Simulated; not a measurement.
# PtK2Br6, LDA: a self-consistent calculation at fixed positions

Program: an electronic-structure code (development build), plane waves with its own PAW datasets. The cell is strained, with displaced atoms. It was generated, and needn't be a real material.

## Input

Lengths are in Å, energies in eV and positions fractional. Keys for the starting density, mixing and convergence are left out.

```yaml
crystal:
  lattice:
    - [-0.011535, 5.029718, 5.072917]
    - [5.04051, -0.022858, 5.08424]
    - [5.016004, 5.016536, 0.001647]
  atoms:
    - { symbol: Pt, position: [0.009418, 0.021089, 0.962857] }
    - { symbol: K, position: [0.194227, 0.29539, 0.287392] }
    - { symbol: K, position: [0.712606, 0.780461, 0.772289] }
    - { symbol: Br, position: [0.76423, 0.218451, 0.208745] }
    - { symbol: Br, position: [0.254353, 0.714384, 0.264507] }
    - { symbol: Br, position: [0.23295, 0.774077, 0.755967] }
    - { symbol: Br, position: [0.765987, 0.266021, 0.748972] }
    - { symbol: Br, position: [0.247386, 0.241688, 0.727424] }
    - { symbol: Br, position: [0.773219, 0.721926, 0.283457] }
kpoints:
  mp_grid: { grid: [3, 3, 3], shift: [0.5, 0.5, 0.0] }
magnetization:
  spin_polarized: false
scf:
  occupations: { method: fermi_dirac, width: 0.0147 }
  lower_state_search: "off"
hamiltonian:
  pseudopotentials: { kind: paw }
  xc: lda
basis:
  ecutwfc: 420
```

## Result

- Free energy: -31407.8149 eV per cell, -3489.7572 eV per atom (its zero depends on the PAW datasets)
- Energy extrapolated to zero smearing: -31407.8149 eV per cell
- Valence electrons: 78
- k-points at the start of the run: 14
- Spin: not polarised

Electrons near each atom are the smooth valence density's integral over a sphere (radii in Å: Pt 1.40, K 1.40, Br 1.40). The spheres may overlap, only waves up to 11 Å⁻¹ are summed, and the values aren't ionic charges.

| Atom | Electrons |
|---|---|
| Pt 1 | 17.41 |
| K 2 | 7.84 |
| K 3 | 7.79 |
| Br 4 | 6.31 |
| Br 5 | 6.00 |
| Br 6 | 6.25 |
| Br 7 | 6.20 |
| Br 8 | 6.18 |
| Br 9 | 6.01 |

Long-wave Fourier components of the smooth valence density, as its integral over the cell times exp(-iG·r), in electrons:

| h k l | d, Å | Re | Im |
|---|---|---|---|
| 0 1 0 | 5.852 | 14.1 | -1.86 |
| 1 0 0 | 5.835 | 18.6 | -0.77 |
| 1 1 1 | 5.817 | 22.2 | 0.89 |
| 0 0 1 | 5.814 | 13.5 | 3.79 |
| 1 1 0 | 5.078 | 10.5 | -3.81 |
| 1 0 1 | 5.035 | 10.4 | 2.43 |
| 0 1 1 | 5.034 | 12.5 | 6.96 |
| 1 2 1 | 3.579 | 15.8 | -7.32 |
| 0 1 -1 | 3.579 | 15.8 | -7.61 |
| 1 -1 0 | 3.572 | 14.7 | 6.50 |
| 2 1 1 | 3.572 | 16.4 | 3.88 |
| 1 0 -1 | 3.570 | 14.5 | 2.56 |
| 1 1 2 | 3.547 | 15.4 | -1.53 |
| 1 2 0 | 3.063 | 10.4 | -3.56 |

This state isn't known to be the ground state.
